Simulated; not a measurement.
# Bi8I8, r2SCAN: a self-consistent calculation at fixed positions

Program: an electronic-structure code (development build), plane waves with its own PAW datasets. The cell matches entry 1528275 of the Crystallography Open Database, at 0.988 times its volume per atom.

## Input

Lengths are in Å, energies in eV and positions fractional. Keys for the starting density, mixing and convergence are left out.

```yaml
crystal:
  lattice:
    - [7.09333127, 2.20493302, 0.0]
    - [7.09333127, -2.20493302, 0.0]
    - [1.02689726, 0.0, -19.85969427]
  atoms:
    - { symbol: Bi, position: [0.0012, 0.0012, 0.8963] }
    - { symbol: Bi, position: [0.9988, 0.9988, 0.1037] }
    - { symbol: I, position: [0.1101, 0.1101, 0.5592] }
    - { symbol: I, position: [0.8899, 0.8899, 0.4408] }
    - { symbol: I, position: [0.6391, 0.6391, 0.9442] }
    - { symbol: I, position: [0.3609, 0.3609, 0.0558] }
    - { symbol: I, position: [0.3932, 0.3932, 0.6374] }
    - { symbol: I, position: [0.6068, 0.6068, 0.3626] }
    - { symbol: Bi, position: [0.6977, 0.6977, 0.7587] }
    - { symbol: Bi, position: [0.3023, 0.3023, 0.2413] }
    - { symbol: Bi, position: [0.0535, 0.0535, 0.7459] }
    - { symbol: Bi, position: [0.9465, 0.9465, 0.2541] }
    - { symbol: Bi, position: [0.2524, 0.2524, 0.3914] }
    - { symbol: Bi, position: [0.7476, 0.7476, 0.6086] }
    - { symbol: I, position: [0.3606, 0.3606, 0.8499] }
    - { symbol: I, position: [0.6394, 0.6394, 0.1501] }
kpoints:
  mp_grid: { grid: [4, 4, 1], shift: [0.5, 0.5, 0.5] }
magnetization:
  spin_polarized: false
scf:
  occupations: { method: fermi_dirac }
  lower_state_search: "off"
hamiltonian:
  pseudopotentials: { kind: paw }
  xc: r2scan
basis:
  ecutwfc: 500
```

## Result

- Free energy: -159517.8378 eV per cell, -9969.8649 eV per atom (its zero depends on the PAW datasets)
- Energy extrapolated to zero smearing: -159517.8361 eV per cell
- Valence electrons: 256
- k-points at the start of the run: 6
- Spin: not polarised

Electrons near each atom are the smooth valence density's integral over a sphere (radii in Å: Bi 1.40, I 1.40). The spheres may overlap, only waves up to 11 Å⁻¹ are summed, and the values aren't ionic charges.

| Atom | Electrons |
|---|---|
| Bi 1 | 12.65 |
| Bi 2 | 12.65 |
| I 3 | 15.08 |
| I 4 | 15.08 |
| I 5 | 15.07 |
| I 6 | 15.07 |
| I 7 | 15.08 |
| I 8 | 15.08 |
| Bi 9 | 12.82 |
| Bi 10 | 12.82 |
| Bi 11 | 12.81 |
| Bi 12 | 12.81 |
| Bi 13 | 12.66 |
| Bi 14 | 12.66 |
| I 15 | 15.07 |
| I 16 | 15.07 |

Long-wave Fourier components of the smooth valence density, as its integral over the cell times exp(-iG·r), in electrons:

| h k l | d, Å | Re | Im |
|---|---|---|---|
| 0 0 1 | 19.860 | -0.43 | 0.00 |
| 0 0 2 | 9.930 | -9.36 | 0.00 |
| 1 1 0 | 7.084 | 1.48 | 0.00 |
| 1 1 1 | 6.784 | 27.9 | 0.00 |
| 0 0 3 | 6.620 | -1.41 | 0.00 |
| 1 1 -1 | 6.566 | 13.4 | 0.00 |
| 1 1 2 | 5.913 | 2.69 | 0.00 |
| 1 1 -2 | 5.631 | 1.85 | 0.00 |
| 1 1 3 | 4.966 | -11.1 | 0.00 |
| 0 0 4 | 4.965 | -36.4 | 0.00 |
| 1 1 -3 | 4.717 | -7.26 | 0.00 |
| 0 1 0 | 4.211 | 0.38 | 0.00 |
| 1 0 0 | 4.211 | 0.38 | 0.00 |
| 1 1 4 | 4.168 | 4.54 | 0.00 |

This state isn't known to be the ground state.
